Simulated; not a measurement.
# Br2O8As2Ru4, PBE: a self-consistent calculation at fixed positions

Program: an electronic-structure code (development build), plane waves with its own PAW datasets. The cell is a known structure type with other elements put in, then strained and with its atoms displaced. It was generated, and needn't be a real material.

## Input

Lengths are in Å, energies in eV and positions fractional. Keys for the starting density, mixing and convergence are left out.

```yaml
crystal:
  lattice:
    - [7.205499, -0.042215, 0.058859]
    - [-0.040454, 6.908248, -0.012648]
    - [-0.058775, -0.008868, 5.18729]
  atoms:
    - { symbol: Br, position: [0.232939, 0.217422, 0.799115] }
    - { symbol: Br, position: [0.710239, 0.763684, 0.147055] }
    - { symbol: O, position: [0.484129, 0.742686, 0.704973] }
    - { symbol: O, position: [0.537531, 0.250142, 0.337249] }
    - { symbol: As, position: [0.246723, 0.726981, 0.484824] }
    - { symbol: As, position: [0.752714, 0.280922, 0.46846] }
    - { symbol: O, position: [0.058555, 0.75735, 0.791391] }
    - { symbol: O, position: [0.914351, 0.248847, 0.257123] }
    - { symbol: O, position: [0.216997, 0.565819, 0.323359] }
    - { symbol: O, position: [0.77256, 0.023655, 0.722802] }
    - { symbol: O, position: [0.821672, 0.433694, 0.677417] }
    - { symbol: O, position: [0.185267, 0.978196, 0.31401] }
    - { symbol: Ru, position: [0.984871, 0.979568, 0.006957] }
    - { symbol: Ru, position: [0.968329, 0.48656, 0.974728] }
    - { symbol: Ru, position: [0.264679, 0.235732, 0.358393] }
    - { symbol: Ru, position: [0.758626, 0.734494, 0.619939] }
kpoints:
  mp_grid: { grid: [3, 3, 4], shift: [0.5, 0.0, 0.0] }
magnetization:
  spin_polarized: false
scf:
  occupations: { method: fermi_dirac }
  lower_state_search: "off"
hamiltonian:
  pseudopotentials: { kind: paw }
  xc: pbe
basis:
  ecutwfc: 420
```

## Result

- Free energy: -43313.8090 eV per cell, -2707.1131 eV per atom (its zero depends on the PAW datasets)
- Energy extrapolated to zero smearing: -43313.5793 eV per cell
- Valence electrons: 156
- k-points at the start of the run: 19
- Spin: not polarised

Electrons near each atom are the smooth valence density's integral over a sphere (radii in Å: Br 1.40, O 0.95, As 1.40, Ru 1.40). The spheres may overlap, only waves up to 11 Å⁻¹ are summed, and the values aren't ionic charges.

| Atom | Electrons |
|---|---|
| Br 1 | 6.23 |
| Br 2 | 6.14 |
| O 3 | 5.50 |
| O 4 | 5.74 |
| As 5 | 16.13 |
| As 6 | 16.64 |
| O 7 | 5.61 |
| O 8 | 5.83 |
| O 9 | 6.23 |
| O 10 | 5.53 |
| O 11 | 5.99 |
| O 12 | 5.68 |
| Ru 13 | 15.09 |
| Ru 14 | 15.05 |
| Ru 15 | 15.37 |
| Ru 16 | 15.10 |

Long-wave Fourier components of the smooth valence density, as its integral over the cell times exp(-iG·r), in electrons:

| h k l | d, Å | Re | Im |
|---|---|---|---|
| 1 0 0 | 7.205 | 33.2 | 5.71 |
| 0 1 0 | 6.908 | -2.03 | 0.80 |
| 0 0 1 | 5.188 | -22.9 | -1.66 |
| 1 -1 0 | 5.016 | -1.04 | -4.90 |
| 1 1 0 | 4.957 | 1.26 | -3.49 |
| 1 0 -1 | 4.216 | 46.9 | 0.51 |
| 1 0 1 | 4.204 | 4.43 | 7.15 |
| 0 1 -1 | 4.155 | 31.1 | 5.55 |
| 0 1 1 | 4.141 | -19.2 | 0.44 |
| 1 -1 1 | 3.607 | 10.4 | 2.65 |
| 1 -1 -1 | 3.605 | 14.7 | 2.06 |
| 2 0 0 | 3.603 | -29.8 | 6.40 |
| 1 1 -1 | 3.592 | -12.9 | 8.10 |
| 1 1 1 | 3.576 | -9.23 | -6.94 |

This state isn't known to be the ground state.
